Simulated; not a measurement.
# P2Mo2NdC, PBE: a self-consistent calculation at fixed positions

Program: an electronic-structure code (development build), plane waves with its own PAW datasets. The cell is a known structure type with other elements put in, then strained and with its atoms displaced. It was generated, and needn't be a real material.

## Input

Lengths are in Å, energies in eV and positions fractional. Keys for the starting density, mixing and convergence are left out.

```yaml
crystal:
  lattice:
    - [4.133556, 0.036459, -0.00403]
    - [0.036459, 4.341678, -0.039301]
    - [-0.005173, -0.05045, 5.34302]
  atoms:
    - { symbol: P, position: [0.498247, 0.497033, 0.296946] }
    - { symbol: P, position: [0.476932, 0.508119, 0.692403] }
    - { symbol: Mo, position: [0.945354, 0.515729, 0.971184], spin: 2.0 }
    - { symbol: Mo, position: [0.511012, 0.994764, 0.998052], spin: -2.0 }
    - { symbol: Nd, position: [0.987716, 0.978279, 0.520066], spin: 3.0 }
    - { symbol: C, position: [0.998498, 0.99534, 0.018371] }
kpoints:
  mp_grid: { grid: [4, 4, 4], shift: [0.0, 0.0, 0.0] }
magnetization:
  spin_polarized: true
scf:
  occupations: { method: tetrahedron }
hamiltonian:
  pseudopotentials: { kind: paw }
  xc: pbe
basis:
  ecutwfc: 420
```

## Result

- Free energy: -19007.8793 eV per cell, -3167.9799 eV per atom (its zero depends on the PAW datasets)
- Valence electrons: 56
- k-points at the start of the run: 36
- Spin: collinear
- Total spin moment of the cell: about 2.9 μB

Electrons near each atom are the smooth valence density's integral over a sphere (radii in Å: P 1.39, Mo 1.40, Nd 1.40, C 1.06). The spheres may overlap, only waves up to 11 Å⁻¹ are summed, and the values aren't ionic charges. The spin moments are the program's own, from other spheres that don't overlap.

| Atom | Electrons | Spin moment, μB |
|---|---|---|
| P 1 | 4.86 | -0.01 |
| P 2 | 4.98 | -0.01 |
| Mo 3 | 12.90 | -0.10 |
| Mo 4 | 12.93 | -0.11 |
| Nd 5 | 11.62 | 3.13 |
| C 6 | 3.98 | -0.01 |

Long-wave Fourier components of the smooth valence density, as its integral over the cell times exp(-iG·r), in electrons:

| h k l | d, Å | Re | Im |
|---|---|---|---|
| 0 0 1 | 5.342 | 13.1 | 3.09 |
| 0 1 0 | 4.341 | 6.38 | 2.87 |
| 1 0 0 | 4.133 | 5.78 | 4.40 |
| 0 1 -1 | 3.400 | -2.75 | 0.93 |
| 0 1 1 | 3.339 | -3.57 | -0.60 |
| 1 0 -1 | 3.272 | -3.56 | 0.96 |
| 1 0 1 | 3.266 | -4.23 | 5.04 |
| 1 1 0 | 3.019 | -2.82 | 0.11 |
| 1 -1 0 | 2.968 | -2.22 | -2.65 |
| 0 0 2 | 2.671 | 18.3 | 0.56 |
| 1 1 -1 | 2.644 | -17.2 | -1.65 |
| 1 1 1 | 2.613 | -16.8 | -3.28 |
| 1 -1 1 | 2.607 | -16.1 | -2.67 |
| 1 -1 -1 | 2.582 | -16.5 | -1.15 |

This state isn't known to be the ground state. An open f shell has many self-consistent states, and a run often ends in a higher one.
